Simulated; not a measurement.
# K2Cd2Sb2, r2SCAN: a self-consistent calculation at fixed positions

Program: an electronic-structure code (development build), plane waves with its own PAW datasets. The cell is a known structure type with other elements put in, then strained and with its atoms displaced. It was generated, and needn't be a real material.

## Input

Lengths are in Å, energies in eV and positions fractional. Keys for the starting density, mixing and convergence are left out.

```yaml
crystal:
  lattice:
    - [4.796238, -0.001835, -0.005604]
    - [-2.399708, 4.157468, 0.051758]
    - [-0.012961, 0.130739, 11.289402]
  atoms:
    - { symbol: K, position: [0.976228, 0.99511, 0.987018] }
    - { symbol: K, position: [0.008493, 0.995542, 0.501513] }
    - { symbol: Cd, position: [0.312448, 0.63316, 0.744939] }
    - { symbol: Cd, position: [0.620901, 0.281987, 0.265666] }
    - { symbol: Sb, position: [0.355363, 0.664466, 0.257331] }
    - { symbol: Sb, position: [0.699281, 0.379329, 0.744097] }
kpoints:
  mp_grid: { grid: [4, 4, 2], shift: [0.5, 0.0, 0.0] }
magnetization:
  spin_polarized: false
scf:
  occupations: { method: fermi_dirac }
  lower_state_search: "off"
hamiltonian:
  pseudopotentials: { kind: paw }
  xc: r2scan
basis:
  ecutwfc: 500
```

## Result

- Free energy: -32622.0684 eV per cell, -5437.0114 eV per atom (its zero depends on the PAW datasets)
- Energy extrapolated to zero smearing: -32622.0683 eV per cell
- Valence electrons: 88
- k-points at the start of the run: 16
- Spin: not polarised

Electrons near each atom are the smooth valence density's integral over a sphere (radii in Å: K 1.40, Cd 1.40, Sb 1.40). The spheres may overlap, only waves up to 11 Å⁻¹ are summed, and the values aren't ionic charges.

| Atom | Electrons |
|---|---|
| K 1 | 7.79 |
| K 2 | 7.80 |
| Cd 3 | 18.82 |
| Cd 4 | 18.81 |
| Sb 5 | 13.19 |
| Sb 6 | 13.22 |

Long-wave Fourier components of the smooth valence density, as the integral over the cell of the density times exp(-iG·r), in electrons:

| h k l | d, Å | Re | Im |
|---|---|---|---|
| 0 0 1 | 11.287 | -3.76 | 0.83 |
| 0 0 2 | 5.644 | -45.9 | 3.61 |
| 0 1 0 | 4.156 | -15.1 | -1.46 |
| 1 -1 0 | 4.155 | -11.6 | 1.40 |
| 1 0 0 | 4.153 | -15.5 | -1.29 |
| 0 1 1 | 3.930 | -8.83 | -8.07 |
| 1 -1 -1 | 3.917 | 8.65 | 0.58 |
| 1 0 1 | 3.910 | 7.79 | 9.71 |
| 1 0 -1 | 3.885 | -4.52 | -8.38 |
| 1 -1 1 | 3.882 | -6.01 | 3.36 |
| 0 1 -1 | 3.871 | 11.1 | 9.99 |
| 0 0 3 | 3.762 | 8.31 | 0.97 |
| 0 1 2 | 3.384 | 37.8 | 2.76 |
| 1 -1 -2 | 3.368 | 30.7 | -0.70 |

This state isn't known to be the ground state.
